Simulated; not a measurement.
# Ni3V, PBE: a self-consistent calculation at fixed positions

Program: an electronic-structure code (development build), plane waves with its own PAW datasets. The cell matches entry 1537762 of the Crystallography Open Database, at 1.011 times its volume per atom.

## Input

Lengths are in Å, energies in eV and positions fractional. Keys for the starting density, mixing and convergence are left out.

```yaml
crystal:
  lattice:
    - [0.0, 3.552682, 0.0]
    - [3.552682, 0.0, 0.0]
    - [1.776341, 1.776341, -3.622933]
  atoms:
    - { symbol: Ni, position: [0.75, 0.25, 0.5] }
    - { symbol: Ni, position: [0.25, 0.75, 0.5] }
    - { symbol: Ni, position: [0.5, 0.5, 0.0] }
    - { symbol: V, position: [0.0, 0.0, 0.0] }
kpoints:
  mp_grid: { grid: [6, 6, 5], shift: [0.5, 0.5, 0.0] }
magnetization:
  spin_polarized: false
scf:
  occupations: { method: fermi_dirac, width: 0.0124 }
  lower_state_search: "off"
hamiltonian:
  pseudopotentials: { kind: paw }
  xc: pbe
basis:
  ecutwfc: 420
```

## Result

- Free energy: -20432.5591 eV per cell, -5108.1398 eV per atom (its zero depends on the PAW datasets)
- Energy extrapolated to zero smearing: -20432.5583 eV per cell
- Valence electrons: 67
- k-points at the start of the run: 54
- Spin: not polarised

Electrons near each atom are the smooth valence density's integral over a sphere (radii in Å: Ni 1.38, V 1.40). The spheres may overlap, only waves up to 11 Å⁻¹ are summed, and the values aren't ionic charges.

| Atom | Electrons |
|---|---|
| Ni 1 | 18.02 |
| Ni 2 | 18.02 |
| Ni 3 | 18.03 |
| V 4 | 12.49 |

Long-wave Fourier components of the smooth valence density, as its integral over the cell times exp(-iG·r), in electrons:

| h k l | d, Å | Re | Im |
|---|---|---|---|
| 0 0 1 | 3.623 | -5.36 | 0.00 |
| 0 1 0 | 3.190 | -5.34 | 0.00 |
| 0 1 1 | 3.190 | -5.34 | 0.00 |
| 1 0 0 | 3.190 | -5.34 | 0.00 |
| 1 0 1 | 3.190 | -5.34 | 0.00 |
| 1 1 1 | 2.512 | -5.17 | 0.00 |
| 1 -1 0 | 2.512 | -5.17 | 0.00 |
| 1 1 0 | 2.064 | 38.0 | 0.00 |
| 1 1 2 | 2.064 | 37.9 | 0.00 |
| 1 -1 1 | 2.064 | 38.0 | 0.00 |
| 1 -1 -1 | 2.064 | 38.0 | 0.00 |
| 0 1 2 | 1.997 | -4.80 | 0.00 |
| 0 1 -1 | 1.997 | -4.80 | 0.00 |
| 1 0 2 | 1.997 | -4.80 | 0.00 |

This state isn't known to be the ground state.
